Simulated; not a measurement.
# EuCo3Al2, a composed functional: a self-consistent calculation at fixed positions

Program: an electronic-structure code (development build), plane waves with its own PAW datasets. The cell is a known structure type with other elements put in, then strained and with its atoms displaced. It was generated, and needn't be a real material.

## Input

Lengths are in Å, energies in eV and positions fractional. Keys for the starting density, mixing and convergence are left out.

```yaml
crystal:
  lattice:
    - [5.534874, 0.000619, 0.010079]
    - [-2.766901, 4.797688, -0.01233]
    - [0.00693, -0.005789, 3.797649]
  atoms:
    - { symbol: Eu, position: [0.005393, 0.959067, 0.973341] }
    - { symbol: Co, position: [0.579085, 0.0766, 0.471412] }
    - { symbol: Co, position: [0.494698, 0.477488, 0.491575] }
    - { symbol: Co, position: [0.026487, 0.479545, 0.504187] }
    - { symbol: Al, position: [0.659168, 0.317875, 0.001381] }
    - { symbol: Al, position: [0.305081, 0.691724, 0.971904] }
kpoints:
  mp_grid: { grid: [4, 4, 5], shift: [0.0, 0.0, 0.5] }
magnetization:
  spin_polarized: false
scf:
  occupations: { method: fermi_dirac, width: 0.0213 }
  lower_state_search: standard
hamiltonian:
  pseudopotentials: { kind: paw }
  xc: { exchange: r2scan, correlation: pbe }
basis:
  ecutwfc: 500
```

## Result

- Free energy: -25244.1529 eV per cell, -4207.3588 eV per atom (its zero depends on the PAW datasets)
- Energy extrapolated to zero smearing: -25244.1474 eV per cell
- Valence electrons: 74
- k-points at the start of the run: 42
- Spin: not polarised

Electrons near each atom are the smooth valence density's integral over a sphere (radii in Å: Eu 1.40, Co 1.39, Al 1.40). The spheres may overlap, only waves up to 11 Å⁻¹ are summed, and the values aren't ionic charges.

| Atom | Electrons |
|---|---|
| Eu 1 | 14.60 |
| Co 2 | 16.87 |
| Co 3 | 16.61 |
| Co 4 | 16.79 |
| Al 5 | 2.65 |
| Al 6 | 2.34 |

Long-wave Fourier components of the smooth valence density, as its integral over the cell times exp(-iG·r), in electrons:

| h k l | d, Å | Re | Im |
|---|---|---|---|
| 0 1 0 | 4.798 | -5.09 | -7.64 |
| 1 0 0 | 4.795 | -1.79 | 3.57 |
| 1 -1 0 | 4.794 | -4.10 | -1.12 |
| 0 0 1 | 3.798 | -28.3 | -0.78 |
| 1 -1 1 | 2.984 | 20.5 | -2.57 |
| 0 1 -1 | 2.982 | 24.2 | 11.7 |
| 1 0 1 | 2.979 | 21.2 | 0.82 |
| 1 0 -1 | 2.975 | 18.6 | -8.31 |
| 0 1 1 | 2.973 | 21.0 | 11.3 |
| 1 -1 -1 | 2.970 | 19.9 | -7.99 |
| 1 1 0 | 2.770 | 2.35 | 14.7 |
| 1 -2 0 | 2.769 | -3.41 | -11.9 |
| 2 -1 0 | 2.767 | -3.45 | -2.18 |
| 0 2 0 | 2.399 | 33.9 | 0.41 |

This state isn't known to be the ground state.
